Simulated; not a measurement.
# Mo4Ir12, PBEsol: a self-consistent calculation at fixed positions

Program: an electronic-structure code (development build), plane waves with its own PAW datasets. The cell is a slab in vacuum. It was generated, and needn't be a real material.

## Input

Lengths are in Å, energies in eV and positions fractional. Keys for the starting density, mixing and convergence are left out.

```yaml
crystal:
  lattice:
    - [5.548336, 0.0, 0.0]
    - [3.007009, -4.947524, 0.0]
    - [0.0, 0.0, 23.67155385]
  atoms:
    - { symbol: Mo, position: [0.327601, 0.359893, 0.45463379] }
    - { symbol: Mo, position: [0.326892, 0.400385, 0.6390254] }
    - { symbol: Mo, position: [0.656775, 0.681487, 0.36146878] }
    - { symbol: Mo, position: [0.654478, 0.719529, 0.54598081] }
    - { symbol: Ir, position: [0.833106, 0.865746, 0.4560827] }
    - { symbol: Ir, position: [0.824964, 0.903736, 0.63995667] }
    - { symbol: Ir, position: [0.659296, 0.175553, 0.35987913] }
    - { symbol: Ir, position: [0.664005, 0.217457, 0.54945256] }
    - { symbol: Ir, position: [0.840321, 0.354423, 0.45462597] }
    - { symbol: Ir, position: [0.816193, 0.399829, 0.64091922] }
    - { symbol: Ir, position: [0.168564, 0.182075, 0.36216548] }
    - { symbol: Ir, position: [0.162168, 0.219821, 0.54809279] }
    - { symbol: Ir, position: [0.320709, 0.860822, 0.45568157] }
    - { symbol: Ir, position: [0.329866, 0.897229, 0.63869855] }
    - { symbol: Ir, position: [0.161924, 0.674169, 0.35908078] }
    - { symbol: Ir, position: [0.157366, 0.719769, 0.54628654] }
kpoints:
  mp_grid: { grid: [4, 4, 1], shift: [0.5, 0.5, 0.0] }
magnetization:
  spin_polarized: false
scf:
  occupations: { method: fermi_dirac }
  lower_state_search: "off"
hamiltonian:
  pseudopotentials: { kind: paw }
  xc: pbesol
efield:
  axis: 3
  dipole_correction: true
  amplitude: 0.241
basis:
  ecutwfc: 420
```

## Result

- Free energy: -161171.6286 eV per cell, -10073.2268 eV per atom (its zero depends on the PAW datasets)
- Energy extrapolated to zero smearing: -161171.3761 eV per cell
- Valence electrons: 260
- k-points at the start of the run: 8
- Spin: not polarised

Electrons near each atom are the smooth valence density's integral over a sphere (radii in Å: Mo 1.40, Ir 1.40). The spheres may overlap, only waves up to 11 Å⁻¹ are summed, and the values aren't ionic charges.

| Atom | Electrons |
|---|---|
| Mo 1 | 12.70 |
| Mo 2 | 12.52 |
| Mo 3 | 12.45 |
| Mo 4 | 12.73 |
| Ir 5 | 16.08 |
| Ir 6 | 15.87 |
| Ir 7 | 15.83 |
| Ir 8 | 16.11 |
| Ir 9 | 16.07 |
| Ir 10 | 15.86 |
| Ir 11 | 15.87 |
| Ir 12 | 16.11 |
| Ir 13 | 16.11 |
| Ir 14 | 15.88 |
| Ir 15 | 15.82 |
| Ir 16 | 16.14 |

Long-wave Fourier components of the smooth valence density, as its integral over the cell times exp(-iG·r), in electrons:

| h k l | d, Å | Re | Im |
|---|---|---|---|
| 0 0 1 | 23.672 | -206 | 1.09 |
| 0 0 2 | 11.836 | 81.7 | -1.77 |
| 0 0 3 | 7.891 | 26.9 | 1.79 |
| 0 0 4 | 5.918 | -59.4 | -1.22 |
| 0 1 0 | 4.947 | 6.64 | -2.27 |
| 1 1 0 | 4.935 | 5.64 | 0.23 |
| 0 1 1 | 4.843 | -7.14 | 2.39 |
| 0 1 -1 | 4.843 | -3.59 | 0.99 |
| 1 1 1 | 4.831 | -1.07 | 1.25 |
| 1 1 -1 | 4.831 | -8.20 | -0.80 |
| 1 0 0 | 4.741 | 5.22 | -0.84 |
| 0 0 5 | 4.734 | 20.9 | 0.32 |
| 1 0 1 | 4.649 | -8.64 | 0.30 |
| 1 0 -1 | 4.649 | -0.76 | 1.76 |

This state isn't known to be the ground state.
